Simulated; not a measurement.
# La2Fe4, a composed functional: a self-consistent calculation at fixed positions

Program: an electronic-structure code (development build), plane waves with its own PAW datasets. The cell is a known structure type with other elements put in, at an estimated volume. It was generated, and needn't be a real material.

## Input

Lengths are in Å, energies in eV and positions fractional. Keys for the starting density, mixing and convergence are left out.

```yaml
crystal:
  lattice:
    - [0.0, 3.838707, 3.838707]
    - [3.838707, 0.0, 3.838707]
    - [3.838707, 3.838707, 0.0]
  atoms:
    - { symbol: La, position: [0.0, 0.0, 0.0], spin: 0.0 }
    - { symbol: La, position: [0.25, 0.25, 0.25], spin: 0.0 }
    - { symbol: Fe, position: [0.625, 0.625, 0.625], spin: 4.0 }
    - { symbol: Fe, position: [0.125, 0.625, 0.625], spin: 4.0 }
    - { symbol: Fe, position: [0.625, 0.625, 0.125], spin: 4.0 }
    - { symbol: Fe, position: [0.625, 0.125, 0.625], spin: 4.0 }
kpoints:
  mp_grid: { grid: [4, 4, 4], shift: [0, 0, 0] }
magnetization:
  spin_polarized: true
scf:
  occupations: { method: methfessel_paxton, width: 0.021 }
hamiltonian:
  pseudopotentials: { kind: paw }
  xc:
    exchange: pbe
    correlation: pbe
    exx: { coeff: 0.44, omega: 0.145 }
basis:
  ecutwfc: 420
```

## Result

- Free energy: -30428.7859 eV per cell, -5071.4643 eV per atom (its zero depends on the PAW datasets)
- Energy extrapolated to zero smearing: -30428.7859 eV per cell
- Valence electrons: 86
- k-points at the start of the run: 8
- Spin: collinear
- Total spin moment of the cell: about 10.2 μB

Electrons near each atom are the smooth valence density's integral over a sphere (radii in Å: La 1.40, Fe 1.40). The spheres may overlap, only waves up to 11 Å⁻¹ are summed, and the values aren't ionic charges. The spin moments are the program's own, from other spheres that don't overlap.

| Atom | Electrons | Spin moment, μB |
|---|---|---|
| La 1 | 8.37 | -0.50 |
| La 2 | 8.37 | -0.50 |
| Fe 3 | 15.42 | 3.29 |
| Fe 4 | 15.42 | 3.28 |
| Fe 5 | 15.42 | 3.29 |
| Fe 6 | 15.42 | 3.28 |

Long-wave Fourier components of the smooth valence density, as its integral over the cell times exp(-iG·r), in electrons:

| h k l | d, Å | Re | Im |
|---|---|---|---|
| 0 1 0 | 4.433 | -12.5 | 12.5 |
| 1 0 0 | 4.433 | -12.5 | 12.5 |
| 0 0 1 | 4.433 | -12.5 | 12.5 |
| 1 1 1 | 4.433 | -12.5 | -12.5 |
| 1 -1 0 | 2.714 | 6.49 | 0.00 |
| 0 1 -1 | 2.714 | 6.50 | 0.00 |
| 1 0 -1 | 2.714 | 6.51 | 0.00 |
| 1 2 1 | 2.714 | 6.51 | 0.00 |
| 2 1 1 | 2.714 | 6.49 | 0.00 |
| 1 1 2 | 2.714 | 6.50 | 0.00 |
| 0 2 1 | 2.315 | 15.7 | 15.7 |
| 1 1 -1 | 2.315 | 15.7 | -15.7 |
| 1 2 0 | 2.315 | 15.7 | 15.7 |
| 1 -1 1 | 2.315 | 15.7 | -15.7 |

This state isn't known to be the ground state.
